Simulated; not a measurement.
# GaCr2Co, PBEsol: a self-consistent calculation at fixed positions

Program: an electronic-structure code (development build), plane waves with its own PAW datasets. The cell is a known structure type with other elements put in, at an estimated volume. It was generated, and needn't be a real material.

## Input

Lengths are in Å, energies in eV and positions fractional. Keys for the starting density, mixing and convergence are left out.

```yaml
crystal:
  lattice:
    - [0.0, 2.91790713, 2.91790713]
    - [2.91790713, 0.0, 2.91790713]
    - [2.91790713, 2.91790713, 0.0]
  atoms:
    - { symbol: Ga, position: [0.5, 0.5, 0.5] }
    - { symbol: Cr, position: [0.25, 0.25, 0.25] }
    - { symbol: Cr, position: [0.75, 0.75, 0.75] }
    - { symbol: Co, position: [0.0, 0.0, 0.0] }
kpoints:
  mp_grid: { grid: [5, 5, 5], shift: [0.0, 0.0, 0.0] }
magnetization:
  spin_polarized: false
scf:
  occupations: { method: fermi_dirac }
  lower_state_search: "off"
hamiltonian:
  pseudopotentials: { kind: paw }
  xc: pbesol
basis:
  ecutwfc: 420
```

## Result

- Free energy: -15533.5488 eV per cell, -3883.3872 eV per atom (its zero depends on the PAW datasets)
- Energy extrapolated to zero smearing: -15533.4019 eV per cell
- Valence electrons: 58
- k-points at the start of the run: 10
- Spin: not polarised

Electrons near each atom are the smooth valence density's integral over a sphere (radii in Å: Ga 1.40, Cr 1.40, Co 1.39). The spheres may overlap, only waves up to 11 Å⁻¹ are summed, and the values aren't ionic charges.

| Atom | Electrons |
|---|---|
| Ga 1 | 12.67 |
| Cr 2 | 13.77 |
| Cr 3 | 13.77 |
| Co 4 | 17.01 |

Long-wave Fourier components of the smooth valence density, as the integral over the cell of the density times exp(-iG·r), in electrons:

| h k l | d, Å | Re | Im |
|---|---|---|---|
| 0 1 0 | 3.369 | 3.65 | 0.00 |
| 1 0 0 | 3.369 | 3.65 | 0.00 |
| 0 0 1 | 3.369 | 3.65 | 0.00 |
| 1 1 1 | 3.369 | 3.65 | 0.00 |
| 0 1 1 | 2.918 | 2.98 | 0.00 |
| 1 0 1 | 2.918 | 2.98 | 0.00 |
| 1 1 0 | 2.918 | 2.98 | 0.00 |
| 0 1 -1 | 2.063 | 30.4 | 0.00 |
| 1 0 -1 | 2.063 | 30.4 | 0.00 |
| 1 1 2 | 2.063 | 30.4 | 0.00 |
| 1 2 1 | 2.063 | 30.4 | 0.00 |
| 1 -1 0 | 2.063 | 30.4 | 0.00 |
| 2 1 1 | 2.063 | 30.4 | 0.00 |
| 0 2 1 | 1.760 | 2.20 | 0.00 |

This state isn't known to be the ground state. Spin polarisation was switched off, and a magnetic state may lie much lower.
